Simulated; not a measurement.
# Ba2N4, HSE06: a self-consistent calculation at fixed positions

Program: an electronic-structure code (development build), plane waves with its own PAW datasets. The cell is strained, with displaced atoms. It was generated, and needn't be a real material.

## Input

Lengths are in Å, energies in eV and positions fractional. Keys for the starting density, mixing and convergence are left out.

```yaml
crystal:
  lattice:
    - [3.514206, 2.15423, 0.005363]
    - [3.511681, -2.15011, 0.002245]
    - [1.812612, -0.003895, -6.861847]
  atoms:
    - { symbol: Ba, position: [0.188827, 0.805009, 0.742067] }
    - { symbol: Ba, position: [0.818063, 0.176622, 0.248486] }
    - { symbol: "N", position: [0.442015, 0.169353, 0.95087] }
    - { symbol: "N", position: [0.826466, 0.552761, 0.546781] }
    - { symbol: "N", position: [0.563409, 0.847179, 0.051241] }
    - { symbol: "N", position: [0.142677, 0.424698, 0.459514] }
kpoints:
  mp_grid: { grid: [3, 3, 2], shift: [0, 0, 0] }
magnetization:
  spin_polarized: false
scf:
  occupations: { method: fermi_dirac, width: 0.0106 }
hamiltonian:
  pseudopotentials: { kind: paw }
  xc: hse06
basis:
  ecutwfc: 420
```

## Result

The hybrid ran on the mesh above. Its free energy and density were then corrected to a 5×5×3 mesh, by adding the change that a PBE run showed between the two meshes.

- Free energy: -13445.9289 eV per cell, -2240.9882 eV per atom (its zero depends on the PAW datasets)
- Valence electrons: 40
- k-points at the start of the run: 10
- Spin: not polarised

Electrons near each atom are the smooth valence density's integral over a sphere (radii in Å: Ba 1.40, N 1.02). The spheres may overlap, only waves up to 11 Å⁻¹ are summed, and the values aren't ionic charges.

| Atom | Electrons |
|---|---|
| Ba 1 | 7.47 |
| Ba 2 | 7.45 |
| N 3 | 5.19 |
| N 4 | 5.34 |
| N 5 | 5.19 |
| N 6 | 5.34 |

Long-wave Fourier components of the smooth valence density, as its integral over the cell times exp(-iG·r), in electrons:

| h k l | d, Å | Re | Im |
|---|---|---|---|
| 0 0 1 | 6.864 | -0.41 | 0.12 |
| 1 0 0 | 3.639 | 0.51 | 0.42 |
| 0 1 0 | 3.634 | 0.49 | -0.48 |
| 0 0 2 | 3.432 | 3.55 | -0.84 |
| 1 0 1 | 3.411 | -3.17 | -0.21 |
| 0 1 1 | 3.411 | 3.28 | -0.72 |
| 1 1 1 | 3.409 | -0.28 | 1.56 |
| 1 1 0 | 3.397 | -3.24 | -0.29 |
| 1 0 -1 | 3.049 | -15.0 | 0.21 |
| 0 1 -1 | 3.043 | 14.4 | 0.73 |
| 1 1 2 | 2.796 | -18.4 | -0.85 |
| 1 1 -1 | 2.777 | 0.26 | 0.94 |
| 0 1 2 | 2.686 | 0.23 | -0.70 |
| 1 0 2 | 2.684 | -0.03 | 0.32 |

This state isn't known to be the ground state.
